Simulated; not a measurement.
# Co12Ge4, a composed functional: a self-consistent calculation at fixed positions

Program: an electronic-structure code (development build), plane waves with its own PAW datasets. The cell is a known structure type with other elements put in, at an estimated volume. It was generated, and needn't be a real material.

## Input

Lengths are in Å, energies in eV and positions fractional. Keys for the starting density, mixing and convergence are left out.

```yaml
crystal:
  lattice:
    - [5.670143, 0.0, 0.0]
    - [0.0, 7.20144, 0.0]
    - [0.0, 0.0, 4.787204]
  atoms:
    - { symbol: Co, position: [0.186, 0.063, 0.328] }
    - { symbol: Co, position: [0.314, 0.937, 0.828] }
    - { symbol: Co, position: [0.686, 0.437, 0.172] }
    - { symbol: Co, position: [0.814, 0.563, 0.672] }
    - { symbol: Co, position: [0.814, 0.937, 0.672] }
    - { symbol: Co, position: [0.686, 0.063, 0.172] }
    - { symbol: Co, position: [0.314, 0.563, 0.828] }
    - { symbol: Co, position: [0.186, 0.437, 0.328] }
    - { symbol: Co, position: [0.036, 0.25, 0.852] }
    - { symbol: Co, position: [0.464, 0.75, 0.352] }
    - { symbol: Co, position: [0.536, 0.25, 0.648] }
    - { symbol: Co, position: [0.964, 0.75, 0.148] }
    - { symbol: Ge, position: [0.89, 0.25, 0.45] }
    - { symbol: Ge, position: [0.61, 0.75, 0.95] }
    - { symbol: Ge, position: [0.39, 0.25, 0.05] }
    - { symbol: Ge, position: [0.11, 0.75, 0.55] }
kpoints:
  mp_grid: { grid: [3, 3, 4], shift: [0.5, 0.5, 0.5] }
magnetization:
  spin_polarized: false
scf:
  occupations: { method: methfessel_paxton, width: 0.0307 }
  lower_state_search: "off"
hamiltonian:
  pseudopotentials: { kind: paw }
  xc: { exchange: { b88: 0.66, rpbe: 0.34 }, correlation: pbesol }
basis:
  ecutwfc: 420
```

## Result

- Free energy: -78883.5851 eV per cell, -4930.2241 eV per atom (its zero depends on the PAW datasets)
- Energy extrapolated to zero smearing: -78883.5856 eV per cell
- Valence electrons: 260
- k-points at the start of the run: 8
- Spin: not polarised

Electrons near each atom are the smooth valence density's integral over a sphere (radii in Å: Co 1.39, Ge 1.40). The spheres may overlap, only waves up to 11 Å⁻¹ are summed, and the values aren't ionic charges.

| Atom | Electrons |
|---|---|
| Co 1 | 16.87 |
| Co 2 | 16.87 |
| Co 3 | 16.87 |
| Co 4 | 16.87 |
| Co 5 | 16.87 |
| Co 6 | 16.87 |
| Co 7 | 16.87 |
| Co 8 | 16.87 |
| Co 9 | 16.92 |
| Co 10 | 16.92 |
| Co 11 | 16.92 |
| Co 12 | 16.92 |
| Ge 13 | 14.16 |
| Ge 14 | 14.16 |
| Ge 15 | 14.16 |
| Ge 16 | 14.16 |

Long-wave Fourier components of the smooth valence density, as its integral over the cell times exp(-iG·r), in electrons:

| h k l | d, Å | Re | Im |
|---|---|---|---|
| 0 1 1 | 3.987 | -6.85 | 0.00 |
| 0 1 -1 | 3.987 | 6.85 | 0.00 |
| 1 0 1 | 3.658 | -19.6 | 0.00 |
| 1 0 -1 | 3.658 | -19.6 | 0.00 |
| 0 2 0 | 3.601 | -20.4 | 0.00 |
| 1 1 1 | 3.261 | -14.1 | 0.00 |
| 1 1 -1 | 3.261 | -14.1 | 0.00 |
| 1 -1 1 | 3.261 | 14.1 | 0.00 |
| 1 -1 -1 | 3.261 | 14.1 | 0.00 |
| 2 0 0 | 2.835 | -16.8 | 0.00 |
| 2 1 0 | 2.638 | -11.5 | 0.00 |
| 2 -1 0 | 2.638 | 11.5 | 0.00 |
| 1 2 1 | 2.566 | -12.9 | 0.00 |
| 1 2 -1 | 2.566 | -12.9 | 0.00 |

This state isn't known to be the ground state.
